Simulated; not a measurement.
# Fe2C2O6, PBE +U: a self-consistent calculation at fixed positions

Program: an electronic-structure code (development build), plane waves with its own PAW datasets. The cell matches entry 9015885 of the Crystallography Open Database, at 0.972 times its volume per atom.

## Input

Lengths are in Å, energies in eV and positions fractional. Keys for the starting density, mixing and convergence are left out.

```yaml
crystal:
  lattice:
    - [2.15324852, 1.24317913, 4.13349433]
    - [-2.15324852, 1.24317913, 4.13349433]
    - [0.0, -2.48635825, 4.13349433]
  atoms:
    - { symbol: Fe, position: [0.0, 0.0, 0.0] }
    - { symbol: Fe, position: [0.5, 0.5, 0.5] }
    - { symbol: C, position: [0.25, 0.25, 0.25] }
    - { symbol: C, position: [0.75, 0.75, 0.75] }
    - { symbol: O, position: [0.5386, 0.9614, 0.25] }
    - { symbol: O, position: [0.25, 0.5386, 0.9614] }
    - { symbol: O, position: [0.9614, 0.25, 0.5386] }
    - { symbol: O, position: [0.4614, 0.0386, 0.75] }
    - { symbol: O, position: [0.75, 0.4614, 0.0386] }
    - { symbol: O, position: [0.0386, 0.75, 0.4614] }
  symmetry: { detect: false, time_reversal: true }
kpoints:
  mp_grid: { grid: [5, 5, 5], shift: [0.0, 0.0, 0.0] }
magnetization:
  spin_polarized: true
scf:
  occupations: { method: gaussian, width: 0.0349 }
  lower_state_search: "off"
hamiltonian:
  pseudopotentials: { kind: paw }
  xc: pbe
  hubbard: { projectors: atomic, sites: [{ species: Fe, l: d, u_eff: 2.31 }] }
basis:
  ecutwfc: 420
```

## Result

- Free energy: -12857.2663 eV per cell, -1285.7266 eV per atom (its zero depends on the PAW datasets)
- Energy extrapolated to zero smearing: -12857.2663 eV per cell
- Valence electrons: 76
- k-points at the start of the run: 63
- Spin: collinear, with every site's spin moment under 0.01 μB

Electrons near each atom are the smooth valence density's integral over a sphere (radii in Å: Fe 1.40, C 1.06, O 0.95). The spheres may overlap, only waves up to 11 Å⁻¹ are summed, and the values aren't ionic charges.

| Atom | Electrons |
|---|---|
| Fe 1 | 17.80 |
| Fe 2 | 17.80 |
| C 3 | 6.58 |
| C 4 | 6.58 |
| O 5 | 6.19 |
| O 6 | 6.19 |
| O 7 | 6.19 |
| O 8 | 6.19 |
| O 9 | 6.19 |
| O 10 | 6.19 |

Long-wave Fourier components of the smooth valence density, as its integral over the cell times exp(-iG·r), in electrons:

| h k l | d, Å | Re | Im |
|---|---|---|---|
| 1 1 0 | 3.196 | 14.6 | 0.00 |
| 0 1 1 | 3.196 | 14.6 | 0.00 |
| 1 0 1 | 3.196 | 14.6 | 0.00 |
| 1 1 2 | 2.384 | 26.7 | 0.00 |
| 1 2 1 | 2.384 | 26.7 | 0.00 |
| 2 1 1 | 2.384 | 26.7 | 0.00 |
| 0 1 -1 | 2.153 | 11.6 | 0.00 |
| 1 0 -1 | 2.153 | 11.6 | 0.00 |
| 1 -1 0 | 2.153 | 11.6 | 0.00 |
| 2 2 2 | 2.067 | -4.07 | 0.00 |
| 1 2 0 | 1.910 | -13.8 | 0.00 |
| 2 1 0 | 1.910 | 13.8 | 0.00 |
| 0 1 2 | 1.910 | -13.8 | 0.00 |
| 1 0 2 | 1.910 | 13.8 | 0.00 |

This state isn't known to be the ground state.
